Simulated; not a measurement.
# I5Cu2, a composed functional: a self-consistent calculation at fixed positions

Program: an electronic-structure code (development build), plane waves with its own PAW datasets. The cell is a known structure type with other elements put in, then strained and with its atoms displaced. It was generated, and needn't be a real material.

## Input

Lengths are in Å, energies in eV and positions fractional. Keys for the starting density, mixing and convergence are left out.

```yaml
crystal:
  lattice:
    - [6.250968, -0.066841, -0.093046]
    - [-0.066841, 6.101268, 0.05085]
    - [-0.093888, 0.05131, 6.223695]
  atoms:
    - { symbol: I, position: [0.006669, 0.959999, 0.990317] }
    - { symbol: Cu, position: [0.02694, 0.516669, 0.514472] }
    - { symbol: Cu, position: [0.45064, 0.97987, 0.547268] }
    - { symbol: I, position: [0.243723, 0.265483, 0.289511] }
    - { symbol: I, position: [0.244749, 0.740826, 0.75397] }
    - { symbol: I, position: [0.75264, 0.722131, 0.265346] }
    - { symbol: I, position: [0.736261, 0.25018, 0.730063] }
kpoints:
  mp_grid: { grid: [3, 3, 3], shift: [0.5, 0.5, 0.0] }
magnetization:
  spin_polarized: false
scf:
  occupations: { method: fermi_dirac }
  lower_state_search: "off"
hamiltonian:
  pseudopotentials: { kind: paw }
  xc: { exchange: { pbe: 0.14, rpw86: 0.86 }, correlation: pbe }
total_charge: 1
basis:
  ecutwfc: 420
```

## Result

- Free energy: -51093.8789 eV per cell, -7299.1256 eV per atom (its zero depends on the PAW datasets)
- Energy extrapolated to zero smearing: -51093.8125 eV per cell
- Valence electrons: 122
- k-points at the start of the run: 14
- Spin: not polarised

Electrons near each atom are the smooth valence density's integral over a sphere (radii in Å: I 1.40, Cu 1.40). The spheres may overlap, only waves up to 11 Å⁻¹ are summed, and the values aren't ionic charges.

| Atom | Electrons |
|---|---|
| I 1 | 15.09 |
| Cu 2 | 18.53 |
| Cu 3 | 18.46 |
| I 4 | 15.06 |
| I 5 | 15.22 |
| I 6 | 15.04 |
| I 7 | 15.01 |

Long-wave Fourier components of the smooth valence density, as its integral over the cell times exp(-iG·r), in electrons:

| h k l | d, Å | Re | Im |
|---|---|---|---|
| 1 0 0 | 6.248 | 15.2 | -8.93 |
| 0 0 1 | 6.221 | -26.4 | 7.97 |
| 0 1 0 | 6.100 | 9.14 | 7.36 |
| 1 0 -1 | 4.475 | 9.49 | 10.9 |
| 1 -1 0 | 4.412 | -20.7 | -7.23 |
| 0 1 1 | 4.391 | 12.7 | 10.2 |
| 1 0 1 | 4.344 | 13.5 | 3.35 |
| 0 1 -1 | 4.321 | 14.2 | -3.45 |
| 1 1 0 | 4.319 | -18.3 | 1.14 |
| 1 -1 -1 | 3.655 | 37.6 | 49.4 |
| 1 1 -1 | 3.563 | 44.0 | -36.0 |
| 1 -1 1 | 3.545 | 39.1 | -51.8 |
| 1 1 1 | 3.533 | 40.4 | 44.4 |
| 2 0 0 | 3.124 | -5.18 | -0.14 |

This state isn't known to be the ground state.
